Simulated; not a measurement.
# OH2, a composed functional: a self-consistent calculation at fixed positions

Program: an electronic-structure code (development build), plane waves with its own PAW datasets. The system is an isolated atom, molecule or cluster in a periodic box.

## Input

Lengths are in Å, energies in eV and positions fractional. Keys for the starting density, mixing and convergence are left out.

```yaml
crystal:
  lattice:
    - [11.025521, 0.0, 0.0]
    - [0.0, 10.158712, 0.0]
    - [0.0, 0.0, 9.735212]
  atoms:
    - { symbol: O, position: [0.491373603, 0.465863089, 0.506989668] }
    - { symbol: H, position: [0.429237677, 0.534136911, 0.513870982] }
    - { symbol: H, position: [0.570762323, 0.526056893, 0.486129018] }
kpoints:
  mp_grid: { grid: [1, 1, 1], shift: [0, 0, 0] }
magnetization:
  spin_polarized: false
scf:
  occupations: { method: cold, width: 0.0124 }
hamiltonian:
  pseudopotentials: { kind: paw }
  xc:
    exchange: pbe
    correlation: pbe
    exx: [{ coeff: 0.281, omega: 1.043 }, { coeff: 0.031 }]
basis:
  ecutwfc: 420
```

## Result

- Free energy: -598.5297 eV per cell, -199.5099 eV per atom (its zero depends on the PAW datasets)
- Valence electrons: 8
- k-points at the start of the run: 1
- Spin: not polarised

Electrons near each atom are the smooth valence density's integral over a sphere (radii in Å: O 0.95, H 0.66). The spheres may overlap, only waves up to 11 Å⁻¹ are summed, and the values aren't ionic charges.

| Atom | Electrons |
|---|---|
| O 1 | 5.85 |
| H 2 | 1.03 |
| H 3 | 0.80 |

Long-wave Fourier components of the smooth valence density, as its integral over the cell times exp(-iG·r), in electrons:

| h k l | d, Å | Re | Im |
|---|---|---|---|
| 1 0 0 | 11.025 | -7.65 | -0.34 |
| 0 1 0 | 10.159 | -7.56 | -1.10 |
| 0 0 1 | 9.735 | -7.66 | 0.28 |
| 1 1 0 | 7.471 | 7.17 | 1.41 |
| 1 -1 0 | 7.471 | 7.28 | -0.77 |
| 1 0 1 | 7.298 | 7.37 | 0.06 |
| 1 0 -1 | 7.298 | 7.28 | 0.60 |
| 0 1 1 | 7.029 | 7.29 | 0.80 |
| 0 1 -1 | 7.029 | 7.19 | 1.32 |
| 1 1 1 | 5.927 | -6.96 | -1.10 |
| 1 1 -1 | 5.927 | -6.78 | -1.62 |
| 1 -1 1 | 5.927 | -6.98 | 0.99 |
| 1 -1 -1 | 5.927 | -6.99 | 0.49 |
| 2 0 0 | 5.513 | 6.70 | 0.63 |

This state isn't known to be the ground state.
